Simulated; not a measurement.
# Ca, PBE: a self-consistent calculation at fixed positions

Program: an electronic-structure code (development build), plane waves with its own PAW datasets. The cell is a known structure type with other elements put in, then strained and with its atoms displaced. It was generated, and needn't be a real material.

## Input

Lengths are in Å, energies in eV and positions fractional. Keys for the starting density, mixing and convergence are left out.

```yaml
crystal:
  lattice:
    - [-2.034809, 2.111753, 2.148553]
    - [2.048668, -2.047414, 2.098073]
    - [2.133016, 2.145621, -2.084214]
  atoms:
    - { symbol: Ca, position: [0.972955, 0.857936, 0.970427] }
kpoints:
  mp_grid: { grid: [6, 6, 6], shift: [0.0, 0.0, 0.5] }
magnetization:
  spin_polarized: false
scf:
  occupations: { method: fermi_dirac }
  lower_state_search: "off"
hamiltonian:
  pseudopotentials: { kind: paw }
  xc: pbe
basis:
  ecutwfc: 420
```

## Result

- Free energy: -1816.8382 eV per cell, -1816.8382 eV per atom (its zero depends on the PAW datasets)
- Energy extrapolated to zero smearing: -1816.8161 eV per cell
- Valence electrons: 10
- k-points at the start of the run: 108
- Spin: not polarised

Electrons near each atom are the smooth valence density's integral over a sphere (radii in Å: Ca 1.40). The spheres may overlap, only waves up to 11 Å⁻¹ are summed, and the values aren't ionic charges.

| Atom | Electrons |
|---|---|
| Ca 1 | 8.38 |

Long-wave Fourier components of the smooth valence density, as its integral over the cell times exp(-iG·r), in electrons:

| h k l | d, Å | Re | Im |
|---|---|---|---|
| 0 0 1 | 3.052 | 5.51 | 1.04 |
| 1 0 0 | 3.050 | 5.52 | 0.95 |
| 0 1 0 | 2.986 | 3.46 | 4.30 |
| 1 0 -1 | 2.970 | 5.50 | -0.09 |
| 0 1 -1 | 2.960 | 4.17 | 3.56 |
| 1 -1 0 | 2.914 | 4.07 | -3.59 |
| 1 -1 1 | 2.126 | 3.42 | -2.04 |
| 1 1 -1 | 2.123 | 2.54 | 3.05 |
| 1 -1 -1 | 2.089 | 2.39 | -3.07 |
| 1 0 1 | 1.778 | 2.79 | 1.04 |
| 1 1 0 | 1.764 | 1.42 | 2.56 |
| 0 1 1 | 1.754 | 1.37 | 2.55 |
| 0 1 -2 | 1.739 | 2.46 | 1.41 |
| 1 0 -2 | 1.730 | 2.75 | -0.56 |

This state isn't known to be the ground state.
